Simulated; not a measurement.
# In2Co3S2, a composed functional +U: a self-consistent calculation at fixed positions

Program: an electronic-structure code (development build), plane waves with its own PAW datasets. The cell is a slab in vacuum. It was generated, and needn't be a real material.

## Input

Lengths are in Å, energies in eV and positions fractional. Keys for the starting density, mixing and convergence are left out.

```yaml
crystal:
  lattice:
    - [5.503232, 0.0, 0.0]
    - [-2.642846, 5.003048, 0.0]
    - [0.0, 0.0, 20.38442858]
  atoms:
    - { symbol: In, position: [0.910345, 0.990821, 0.41698495] }
    - { symbol: Co, position: [0.465855, 0.577766, 0.43467778], spin: 3.0 }
    - { symbol: Co, position: [0.735385, 0.659284, 0.53154389], spin: 3.0 }
    - { symbol: Co, position: [0.921286, 0.553205, 0.42340462], spin: 3.0 }
    - { symbol: S, position: [0.929139, 0.082399, 0.58301505] }
    - { symbol: S, position: [0.546411, 0.279806, 0.4857418] }
    - { symbol: In, position: [0.244165, 0.674438, 0.54539045] }
kpoints:
  mp_grid: { grid: [4, 4, 1], shift: [0.0, 0.5, 0.0] }
magnetization:
  spin_polarized: true
scf:
  occupations: { method: fermi_dirac }
  lower_state_search: full
hamiltonian:
  pseudopotentials: { kind: paw }
  xc: { exchange: r2scan, correlation: pbe }
  hubbard:
    projectors: all-electron-ortho-atomic
    sites: [{ species: Co, l: d, u_eff: 5.96 }]
efield:
  axis: 3
  dipole_correction: true
  amplitude: 0.213
basis:
  ecutwfc: 500
```

## Result

- Free energy: -28418.9445 eV per cell, -4059.8492 eV per atom (its zero depends on the PAW datasets)
- Energy extrapolated to zero smearing: -28418.9007 eV per cell
- Valence electrons: 89
- k-points at the start of the run: 8
- Spin: collinear
- Total spin moment of the cell: about 1.6 μB

Electrons near each atom are the smooth valence density's integral over a sphere (radii in Å: In 1.40, Co 1.39, S 1.32). The spheres may overlap, only waves up to 11 Å⁻¹ are summed, and the values aren't ionic charges. The spin moments are the program's own, from other spheres that don't overlap.

| Atom | Electrons | Spin moment, μB |
|---|---|---|
| In 1 | 11.38 | -0.02 |
| Co 2 | 16.57 | 1.82 |
| Co 3 | 16.68 | 1.90 |
| Co 4 | 16.38 | -1.88 |
| S 5 | 5.12 | -0.12 |
| S 6 | 5.57 | -0.04 |
| In 7 | 11.23 | -0.02 |

Long-wave Fourier components of the smooth valence density, as its integral over the cell times exp(-iG·r), in electrons:

| h k l | d, Å | Re | Im |
|---|---|---|---|
| 0 0 1 | 20.384 | -81.3 | -11.6 |
| 0 0 2 | 10.192 | 60.6 | 19.4 |
| 0 0 3 | 6.795 | -33.0 | -20.9 |
| 0 0 4 | 5.096 | 5.56 | 15.8 |
| 0 1 0 | 5.003 | -26.8 | 27.6 |
| 1 0 0 | 4.866 | 5.98 | 17.3 |
| 0 1 1 | 4.859 | 26.7 | -20.0 |
| 0 1 -1 | 4.859 | 24.3 | -31.9 |
| 1 -1 0 | 4.777 | 16.3 | 0.24 |
| 1 0 1 | 4.733 | -0.29 | -18.0 |
| 1 0 -1 | 4.733 | -7.66 | -13.5 |
| 1 -1 1 | 4.652 | -15.8 | -2.36 |
| 1 -1 -1 | 4.652 | -14.1 | 3.33 |
| 0 1 2 | 4.491 | -23.0 | 10.9 |

This state isn't known to be the ground state.
